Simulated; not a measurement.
# Nb4Tb6Ga6, BLYP: a self-consistent calculation at fixed positions

Program: an electronic-structure code (development build), plane waves with its own PAW datasets. The cell is a known structure type with other elements put in, then strained and with its atoms displaced. It was generated, and needn't be a real material.

## Input

Lengths are in Å, energies in eV and positions fractional. Keys for the starting density, mixing and convergence are left out.

```yaml
crystal:
  lattice:
    - [4.261275, 7.129566, 0.264436]
    - [-4.019498, 6.989977, -0.124119]
    - [0.26862, 0.056006, 5.898556]
  atoms:
    - { symbol: Nb, position: [0.345142, 0.337569, 0.016002] }
    - { symbol: Nb, position: [0.650727, 0.668505, 0.499534] }
    - { symbol: Nb, position: [0.679241, 0.681435, 0.019847] }
    - { symbol: Nb, position: [0.315107, 0.350389, 0.515291] }
    - { symbol: Tb, position: [0.256825, 0.747178, 0.277917] }
    - { symbol: Tb, position: [0.275512, 0.010386, 0.71993] }
    - { symbol: Tb, position: [0.988229, 0.276906, 0.243732] }
    - { symbol: Tb, position: [0.747984, 0.238258, 0.78378] }
    - { symbol: Tb, position: [0.773005, 0.973735, 0.284352] }
    - { symbol: Tb, position: [0.000996, 0.768925, 0.731607] }
    - { symbol: Ga, position: [0.621269, 0.362854, 0.278319] }
    - { symbol: Ga, position: [0.620092, 0.981521, 0.772223] }
    - { symbol: Ga, position: [0.988226, 0.590162, 0.241167] }
    - { symbol: Ga, position: [0.385137, 0.591979, 0.77219] }
    - { symbol: Ga, position: [0.396419, 0.987995, 0.234003] }
    - { symbol: Ga, position: [0.013098, 0.401345, 0.772996] }
kpoints:
  mp_grid: { grid: [3, 3, 3], shift: [0.5, 0.5, 0.5] }
magnetization:
  spin_polarized: false
scf:
  occupations: { method: fermi_dirac, width: 0.039 }
  lower_state_search: "off"
hamiltonian:
  pseudopotentials: { kind: paw }
  xc: blyp
basis:
  ecutwfc: 420
```

## Result

- Free energy: -100780.8167 eV per cell, -6298.8010 eV per atom (its zero depends on the PAW datasets)
- Energy extrapolated to zero smearing: -100780.6615 eV per cell
- Valence electrons: 244
- k-points at the start of the run: 14
- Spin: not polarised

Electrons near each atom are the smooth valence density's integral over a sphere (radii in Å: Nb 1.40, Tb 1.40, Ga 1.40). The spheres may overlap, only waves up to 11 Å⁻¹ are summed, and the values aren't ionic charges.

| Atom | Electrons |
|---|---|
| Nb 1 | 11.26 |
| Nb 2 | 11.24 |
| Nb 3 | 11.32 |
| Nb 4 | 11.28 |
| Tb 5 | 16.99 |
| Tb 6 | 16.99 |
| Tb 7 | 17.05 |
| Tb 8 | 16.98 |
| Tb 9 | 17.03 |
| Tb 10 | 17.02 |
| Ga 11 | 12.27 |
| Ga 12 | 12.38 |
| Ga 13 | 12.42 |
| Ga 14 | 12.26 |
| Ga 15 | 12.30 |
| Ga 16 | 12.26 |

Long-wave Fourier components of the smooth valence density, as its integral over the cell times exp(-iG·r), in electrons:

| h k l | d, Å | Re | Im |
|---|---|---|---|
| 1 0 0 | 7.227 | -1.89 | 2.10 |
| 1 1 0 | 7.056 | -8.03 | 4.20 |
| 0 1 0 | 7.024 | -3.11 | 2.45 |
| 0 0 1 | 5.879 | -2.65 | -1.66 |
| 1 0 1 | 4.774 | 3.65 | 2.13 |
| 0 1 -1 | 4.671 | -5.73 | -11.3 |
| 1 1 1 | 4.555 | -11.2 | -0.27 |
| 1 1 -1 | 4.479 | 2.13 | -1.45 |
| 1 0 -1 | 4.373 | -4.95 | 7.95 |
| 0 1 1 | 4.361 | -2.02 | -1.90 |
| 2 1 0 | 4.145 | -23.2 | 4.00 |
| 1 -1 0 | 4.126 | -21.5 | 6.06 |
| 1 2 0 | 4.030 | -19.0 | -2.21 |
| 2 0 0 | 3.613 | -17.0 | 9.49 |

This state isn't known to be the ground state.
